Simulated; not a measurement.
# Dy2Pd6B2, PBE: a self-consistent calculation at fixed positions

Program: an electronic-structure code (development build), plane waves with its own PAW datasets. The cell matches entry 1511090 of the Crystallography Open Database, at 0.970 times its volume per atom.

## Input

Lengths are in Å, energies in eV and positions fractional. Keys for the starting density, mixing and convergence are left out.

```yaml
crystal:
  lattice:
    - [4.08964984, 0.0, 4.08964984]
    - [0.0, 4.08964984, 0.0]
    - [4.08964984, 0.0, -4.08964984]
  atoms:
    - { symbol: Dy, position: [0.0, 0.0, 0.0] }
    - { symbol: Dy, position: [0.5, 0.0, 0.5] }
    - { symbol: Pd, position: [0.25, 0.5, 0.75] }
    - { symbol: Pd, position: [0.75, 0.5, 0.25] }
    - { symbol: Pd, position: [0.0, 0.0, 0.5] }
    - { symbol: Pd, position: [0.5, 0.0, 0.0] }
    - { symbol: Pd, position: [0.25, 0.5, 0.25] }
    - { symbol: Pd, position: [0.75, 0.5, 0.75] }
    - { symbol: B, position: [0.0, 0.5, 0.5] }
    - { symbol: B, position: [0.5, 0.5, 0.0] }
kpoints:
  mp_grid: { grid: [3, 5, 3], shift: [0.5, 0.0, 0.5] }
magnetization:
  spin_polarized: true
scf:
  occupations: { method: fermi_dirac }
hamiltonian:
  pseudopotentials: { kind: paw }
  xc: pbe
basis:
  ecutwfc: 420
```

## Result

- Free energy: -63363.6314 eV per cell, -6336.3631 eV per atom (its zero depends on the PAW datasets)
- Energy extrapolated to zero smearing: -63363.4016 eV per cell
- Valence electrons: 154
- k-points at the start of the run: 23 (the crystal's symmetry wasn't imposed)
- Spin: collinear
- Total spin moment of the cell: about 9.6 μB

Electrons near each atom are the smooth valence density's integral over a sphere (radii in Å: Dy 1.40, Pd 1.40, B 1.15). The spheres may overlap, only waves up to 11 Å⁻¹ are summed, and the values aren't ionic charges. The spin moments are the program's own, from other spheres that don't overlap.

| Atom | Electrons | Spin moment, μB |
|---|---|---|
| Dy 1 | 18.03 | 4.65 |
| Dy 2 | 18.03 | 4.65 |
| Pd 3 | 17.77 | 0.02 |
| Pd 4 | 17.77 | 0.02 |
| Pd 5 | 17.78 | 0.01 |
| Pd 6 | 17.78 | 0.01 |
| Pd 7 | 17.77 | 0.02 |
| Pd 8 | 17.77 | 0.02 |
| B 9 | 3.61 | 0.01 |
| B 10 | 3.61 | 0.01 |

Long-wave Fourier components of the smooth valence density, as its integral over the cell times exp(-iG·r), in electrons:

| h k l | d, Å | Re | Im |
|---|---|---|---|
| 0 1 0 | 4.090 | -1.81 | 0.00 |
| 1 0 1 | 4.090 | -1.83 | 0.00 |
| 1 0 -1 | 4.090 | -1.83 | 0.00 |
| 0 0 2 | 2.892 | 4.49 | 0.00 |
| 1 1 1 | 2.892 | 4.49 | 0.00 |
| 1 1 -1 | 2.892 | 4.49 | 0.00 |
| 1 -1 1 | 2.892 | 4.49 | 0.00 |
| 1 -1 -1 | 2.892 | 4.49 | 0.00 |
| 2 0 0 | 2.892 | 4.49 | 0.00 |
| 0 1 2 | 2.361 | 74.1 | 0.00 |
| 0 1 -2 | 2.361 | 74.1 | 0.00 |
| 2 1 0 | 2.361 | 74.1 | 0.00 |
| 2 -1 0 | 2.361 | 74.1 | 0.00 |
| 0 2 0 | 2.045 | 64.4 | 0.00 |

This state isn't known to be the ground state. An open f shell has many self-consistent states, and a run often ends in a higher one.
